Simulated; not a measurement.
# NaLi5Sn4, a composed functional: a self-consistent calculation at fixed positions

Program: an electronic-structure code (development build), plane waves with its own PAW datasets. The cell is strained, with displaced atoms. It was generated, and needn't be a real material.

## Input

Lengths are in Å, energies in eV and positions fractional. Keys for the starting density, mixing and convergence are left out.

```yaml
crystal:
  lattice:
    - [4.773862, -0.160307, -0.130626]
    - [-2.525761, 3.985135, 0.042767]
    - [-2.726446, 1.323371, 11.024185]
  atoms:
    - { symbol: Na, position: [0.485299, 0.464893, 0.488418] }
    - { symbol: Li, position: [0.598057, 0.425089, 0.776886] }
    - { symbol: Li, position: [0.943201, 0.054592, 0.824623] }
    - { symbol: Sn, position: [0.774429, 0.246346, 0.303578] }
    - { symbol: Sn, position: [0.644146, 0.292678, 0.042527] }
    - { symbol: Li, position: [0.844015, 0.128889, 0.564065] }
    - { symbol: Sn, position: [0.239749, 0.806548, 0.663904] }
    - { symbol: Li, position: [0.089355, 0.971591, 0.185863] }
    - { symbol: Sn, position: [0.316015, 0.690306, 0.944679] }
    - { symbol: Li, position: [0.155244, 0.872522, 0.416738] }
kpoints:
  mp_grid: { grid: [5, 5, 2], shift: [0.0, 0.0, 0.0] }
magnetization:
  spin_polarized: false
scf:
  occupations: { method: cold, width: 0.264 }
  lower_state_search: "off"
hamiltonian:
  pseudopotentials: { kind: paw }
  xc: { exchange: slater, correlation: lyp }
basis:
  ecutwfc: 420
```

## Result

- Free energy: -25729.4029 eV per cell, -2572.9403 eV per atom (its zero depends on the PAW datasets)
- Energy extrapolated to zero smearing: -25729.3981 eV per cell
- Valence electrons: 80
- k-points at the start of the run: 26
- Spin: not polarised

Electrons near each atom are the smooth valence density's integral over a sphere (radii in Å: Na 1.40, Li 1.40, Sn 1.40). The spheres may overlap, only waves up to 11 Å⁻¹ are summed, and the values aren't ionic charges.

| Atom | Electrons |
|---|---|
| Na 1 | 8.40 |
| Li 2 | 2.70 |
| Li 3 | 2.63 |
| Sn 4 | 12.28 |
| Sn 5 | 12.35 |
| Li 6 | 2.74 |
| Sn 7 | 12.33 |
| Li 8 | 2.60 |
| Sn 9 | 12.33 |
| Li 10 | 2.79 |

Long-wave Fourier components of the smooth valence density, as its integral over the cell times exp(-iG·r), in electrons:

| h k l | d, Å | Re | Im |
|---|---|---|---|
| 0 0 1 | 10.954 | 3.17 | 1.63 |
| 0 0 2 | 5.477 | 9.56 | 1.02 |
| 1 -1 -1 | 4.182 | -7.46 | -0.09 |
| 1 -1 0 | 4.025 | -21.6 | -6.20 |
| 1 0 0 | 3.890 | -10.8 | -1.24 |
| 1 0 -1 | 3.880 | -22.3 | 3.32 |
| 0 1 0 | 3.877 | -4.57 | -3.81 |
| 1 -1 -2 | 3.799 | 16.1 | -1.46 |
| 0 1 1 | 3.781 | -21.2 | -0.12 |
| 0 0 3 | 3.651 | 16.5 | 3.93 |
| 0 1 -1 | 3.541 | 16.8 | -1.17 |
| 1 0 1 | 3.484 | 13.4 | -0.22 |
| 1 -1 1 | 3.472 | -10.6 | 1.98 |
| 1 0 -2 | 3.462 | -11.6 | -3.85 |

This state isn't known to be the ground state.
